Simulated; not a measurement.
# Be2Cl2H2, r2SCAN: a self-consistent calculation at fixed positions

Program: an electronic-structure code (development build), plane waves with its own PAW datasets. The cell is a known structure type with other elements put in, then strained and with its atoms displaced. It was generated, and needn't be a real material.

## Input

Lengths are in Å, energies in eV and positions fractional. Keys for the starting density, mixing and convergence are left out.

```yaml
crystal:
  lattice:
    - [3.587947, -0.02211, -0.009186]
    - [-0.02211, 3.595651, 0.023627]
    - [-0.015577, 0.040066, 6.090846]
  atoms:
    - { symbol: Be, position: [0.247635, 0.236455, 0.189432] }
    - { symbol: Be, position: [0.756794, 0.752706, 0.818709] }
    - { symbol: Cl, position: [0.236377, 0.237148, 0.689602] }
    - { symbol: Cl, position: [0.708042, 0.749726, 0.389519] }
    - { symbol: H, position: [0.775935, 0.275095, 0.985199] }
    - { symbol: H, position: [0.250544, 0.671942, 0.008836] }
kpoints:
  mp_grid: { grid: [5, 5, 3], shift: [0.0, 0.0, 0.5] }
magnetization:
  spin_polarized: false
scf:
  occupations: { method: fermi_dirac }
  lower_state_search: "off"
hamiltonian:
  pseudopotentials: { kind: paw }
  xc: r2scan
basis:
  ecutwfc: 500
```

## Result

- Free energy: -2383.5385 eV per cell, -397.2564 eV per atom (its zero depends on the PAW datasets)
- Energy extrapolated to zero smearing: -2383.5315 eV per cell
- Valence electrons: 20
- k-points at the start of the run: 38
- Spin: not polarised

Electrons near each atom are the smooth valence density's integral over a sphere (radii in Å: Be 1.31, Cl 1.28, H 0.66). The spheres may overlap, only waves up to 11 Å⁻¹ are summed, and the values aren't ionic charges.

| Atom | Electrons |
|---|---|
| Be 1 | 0.91 |
| Be 2 | 1.00 |
| Cl 3 | 6.24 |
| Cl 4 | 6.19 |
| H 5 | 0.61 |
| H 6 | 0.62 |

Long-wave Fourier components of the smooth valence density, as its integral over the cell times exp(-iG·r), in electrons:

| h k l | d, Å | Re | Im |
|---|---|---|---|
| 0 0 1 | 6.090 | -3.87 | 1.72 |
| 0 1 0 | 3.595 | -0.14 | -0.06 |
| 1 0 0 | 3.588 | -0.59 | -0.13 |
| 0 1 1 | 3.114 | 4.77 | -1.23 |
| 1 0 -1 | 3.098 | -4.27 | -2.32 |
| 1 0 1 | 3.084 | 5.76 | -0.42 |
| 0 1 -1 | 3.078 | -5.94 | -1.85 |
| 0 0 2 | 3.045 | -0.78 | 1.03 |
| 1 -1 0 | 2.555 | 4.24 | 1.02 |
| 1 1 0 | 2.524 | -4.08 | -0.97 |
| 1 -1 -1 | 2.367 | -3.96 | -0.89 |
| 1 -1 1 | 2.345 | -3.10 | 0.60 |
| 0 1 2 | 2.339 | -4.09 | 1.85 |
| 1 1 1 | 2.337 | 3.47 | -0.02 |

This state isn't known to be the ground state.
